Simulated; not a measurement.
# RhAl, PBE with spin-orbit coupling: a self-consistent calculation at fixed positions

Program: an electronic-structure code (development build), plane waves with its own PAW datasets. The cell is a known structure type with other elements put in, at an estimated volume. It was generated, and needn't be a real material.

## Input

Lengths are in Å, energies in eV and positions fractional. Keys for the starting density, mixing and convergence are left out.

```yaml
crystal:
  lattice:
    - [3.014653, 0.0, 0.0]
    - [0.0, 3.014653, 0.0]
    - [0.0, 0.0, 3.014653]
  atoms:
    - { symbol: Rh, position: [0.5, 0.5, 0.5] }
    - { symbol: Al, position: [0.0, 0.0, 0.0] }
kpoints:
  mp_grid: { grid: [6, 6, 6], shift: [0.0, 0.0, 0.0] }
magnetization:
  noncollinear: true
  spin_orbit: true
scf:
  occupations: { method: fermi_dirac, width: 0.0846 }
hamiltonian:
  pseudopotentials: { kind: paw_fr }
  xc: pbe
basis:
  ecutwfc: 420
```

## Result

- Free energy: -6944.3505 eV per cell, -3472.1753 eV per atom (its zero depends on the PAW datasets)
- Energy extrapolated to zero smearing: -6944.3431 eV per cell
- Valence electrons: 20
- k-points at the start of the run: 20
- Spin: spinor wavefunctions, with every site's spin moment under 0.01 μB

Electrons near each atom are the smooth valence density's integral over a sphere (radii in Å: Rh 1.40, Al 1.40). The spheres may overlap, only waves up to 11 Å⁻¹ are summed, and the values aren't ionic charges.

| Atom | Electrons |
|---|---|
| Rh 1 | 16.47 |
| Al 2 | 2.50 |

Long-wave Fourier components of the smooth valence density, as its integral over the cell times exp(-iG·r), in electrons:

| h k l | d, Å | Re | Im |
|---|---|---|---|
| 0 0 1 | 3.015 | -10.2 | 0.00 |
| 0 1 0 | 3.015 | -10.2 | 0.00 |
| 1 0 0 | 3.015 | -10.2 | 0.00 |
| 0 1 1 | 2.132 | 7.20 | 0.00 |
| 0 1 -1 | 2.132 | 7.20 | 0.00 |
| 1 0 1 | 2.132 | 7.20 | 0.00 |
| 1 0 -1 | 2.132 | 7.20 | 0.00 |
| 1 1 0 | 2.132 | 7.20 | 0.00 |
| 1 -1 0 | 2.132 | 7.20 | 0.00 |
| 1 1 1 | 1.740 | -5.40 | 0.00 |
| 1 1 -1 | 1.740 | -5.40 | 0.00 |
| 1 -1 1 | 1.740 | -5.40 | 0.00 |
| 1 -1 -1 | 1.740 | -5.40 | 0.00 |
| 0 0 2 | 1.507 | 3.67 | 0.00 |

This state isn't known to be the ground state.
